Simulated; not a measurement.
# Au4K3NiTe4, PBEsol: a self-consistent calculation at fixed positions

Program: an electronic-structure code (development build), plane waves with its own PAW datasets. The cell is a crystal's, with a point defect. It was generated, and needn't be a real material.

## Input

Lengths are in Å, energies in eV and positions fractional. Keys for the starting density, mixing and convergence are left out.

```yaml
crystal:
  lattice:
    - [6.853242, 4.107804, -0.101968]
    - [-2.239143, 4.029393, -0.040496]
    - [2.242587, 3.933311, 9.383872]
  atoms:
    - { symbol: Au, position: [0.043722, 0.368875, 0.245611] }
    - { symbol: Au, position: [0.547099, 0.87777, 0.251265] }
    - { symbol: Au, position: [0.464184, 0.126526, 0.746305] }
    - { symbol: Au, position: [0.95522, 0.628854, 0.75177] }
    - { symbol: K, position: [0.999239, 0.013613, 0.99612] }
    - { symbol: Ni, position: [0.504361, 0.503324, 0.000408] }
    - { symbol: K, position: [0.25104, 0.254229, 0.499236] }
    - { symbol: K, position: [0.751731, 0.748929, 0.505681] }
    - { symbol: Te, position: [0.294664, 0.621839, 0.750524] }
    - { symbol: Te, position: [0.787796, 0.132776, 0.75174] }
    - { symbol: Te, position: [0.207528, 0.875246, 0.247815] }
    - { symbol: Te, position: [0.70885, 0.372521, 0.244171] }
kpoints:
  mp_grid: { grid: [3, 4, 2], shift: [0.0, 0.5, 0.5] }
magnetization:
  spin_polarized: false
scf:
  occupations: { method: fermi_dirac }
  lower_state_search: "off"
hamiltonian:
  pseudopotentials: { kind: paw }
  xc: pbesol
basis:
  ecutwfc: 420
```

## Result

- Free energy: -89989.5864 eV per cell, -7499.1322 eV per atom (its zero depends on the PAW datasets)
- Energy extrapolated to zero smearing: -89989.4536 eV per cell
- Valence electrons: 185
- k-points at the start of the run: 12
- Spin: not polarised

Electrons near each atom are the smooth valence density's integral over a sphere (radii in Å: Au 1.40, K 1.40, Ni 1.38, Te 1.40). The spheres may overlap, only waves up to 11 Å⁻¹ are summed, and the values aren't ionic charges.

| Atom | Electrons |
|---|---|
| Au 1 | 17.91 |
| Au 2 | 17.89 |
| Au 3 | 17.91 |
| Au 4 | 17.89 |
| K 5 | 7.84 |
| Ni 6 | 16.79 |
| K 7 | 7.85 |
| K 8 | 7.85 |
| Te 9 | 14.18 |
| Te 10 | 14.19 |
| Te 11 | 14.17 |
| Te 12 | 14.19 |

Long-wave Fourier components of the smooth valence density, as its integral over the cell times exp(-iG·r), in electrons:

| h k l | d, Å | Re | Im |
|---|---|---|---|
| 0 0 1 | 9.452 | 10.2 | 0.43 |
| 1 0 0 | 7.423 | -9.74 | 1.99 |
| 1 0 1 | 7.289 | -9.09 | 0.09 |
| 1 0 -1 | 5.008 | -7.17 | 1.57 |
| 1 0 2 | 4.886 | -8.15 | -0.28 |
| 0 0 2 | 4.726 | -75.7 | -2.06 |
| 0 1 0 | 4.494 | -8.96 | -1.40 |
| 0 1 1 | 4.458 | -10.2 | -1.56 |
| 1 1 1 | 4.047 | -17.5 | -1.42 |
| 2 0 1 | 3.992 | -19.2 | -0.65 |
| 1 -1 0 | 3.935 | -17.2 | 0.68 |
| 1 1 0 | 3.759 | -0.07 | -0.12 |
| 0 1 -1 | 3.750 | -8.95 | 0.46 |
| 2 0 0 | 3.711 | 17.6 | -2.23 |

This state isn't known to be the ground state.
